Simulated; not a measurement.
# In2Cl2O, PBE: a self-consistent calculation at fixed positions

Program: an electronic-structure code (development build), plane waves with its own PAW datasets. The cell is a crystal's, with a point defect. It was generated, and needn't be a real material.

## Input

Lengths are in Å, energies in eV and positions fractional. Keys for the starting density, mixing and convergence are left out.

```yaml
crystal:
  lattice:
    - [4.085145, -0.043156, -0.011985]
    - [-0.088038, 8.663353, -0.106239]
    - [-0.010547, -0.045828, 3.661554]
  atoms:
    - { symbol: In, position: [0.029193, 0.100814, 0.501063] }
    - { symbol: In, position: [0.473761, 0.933667, 0.998636] }
    - { symbol: Cl, position: [0.99817, 0.302065, 0.974121] }
    - { symbol: Cl, position: [0.507688, 0.693211, 0.510051] }
    - { symbol: O, position: [0.983629, 0.912112, 0.983747] }
kpoints:
  mp_grid: { grid: [5, 2, 5], shift: [0.0, 0.5, 0.5] }
magnetization:
  spin_polarized: false
scf:
  occupations: { method: fermi_dirac }
  lower_state_search: "off"
hamiltonian:
  pseudopotentials: { kind: paw }
  xc: pbe
basis:
  ecutwfc: 420
```

## Result

- Free energy: -13922.6771 eV per cell, -2784.5354 eV per atom (its zero depends on the PAW datasets)
- Energy extrapolated to zero smearing: -13922.6652 eV per cell
- Valence electrons: 46
- k-points at the start of the run: 25
- Spin: not polarised

Electrons near each atom are the smooth valence density's integral over a sphere (radii in Å: In 1.40, Cl 1.28, O 0.95). The spheres may overlap, only waves up to 11 Å⁻¹ are summed, and the values aren't ionic charges.

| Atom | Electrons |
|---|---|
| In 1 | 11.37 |
| In 2 | 11.55 |
| Cl 3 | 6.19 |
| Cl 4 | 6.13 |
| O 5 | 5.62 |

Long-wave Fourier components of the smooth valence density, as its integral over the cell times exp(-iG·r), in electrons:

| h k l | d, Å | Re | Im |
|---|---|---|---|
| 0 1 0 | 8.660 | 21.0 | 0.91 |
| 0 2 0 | 4.330 | 3.86 | 2.23 |
| 1 0 0 | 4.084 | 5.06 | -2.44 |
| 1 -1 0 | 3.724 | 4.20 | 12.0 |
| 1 1 0 | 3.665 | 2.55 | -16.4 |
| 0 0 1 | 3.661 | 4.82 | 1.64 |
| 0 1 -1 | 3.402 | 4.92 | 2.77 |
| 0 1 1 | 3.342 | 5.13 | 3.19 |
| 1 -2 0 | 3.002 | -0.19 | 2.98 |
| 1 2 0 | 2.941 | -1.72 | -5.43 |
| 0 3 0 | 2.887 | 5.29 | 4.48 |
| 0 2 -1 | 2.830 | 5.06 | 20.2 |
| 0 2 1 | 2.762 | 3.80 | 19.0 |
| 1 0 -1 | 2.735 | -3.35 | -0.24 |

This state isn't known to be the ground state.
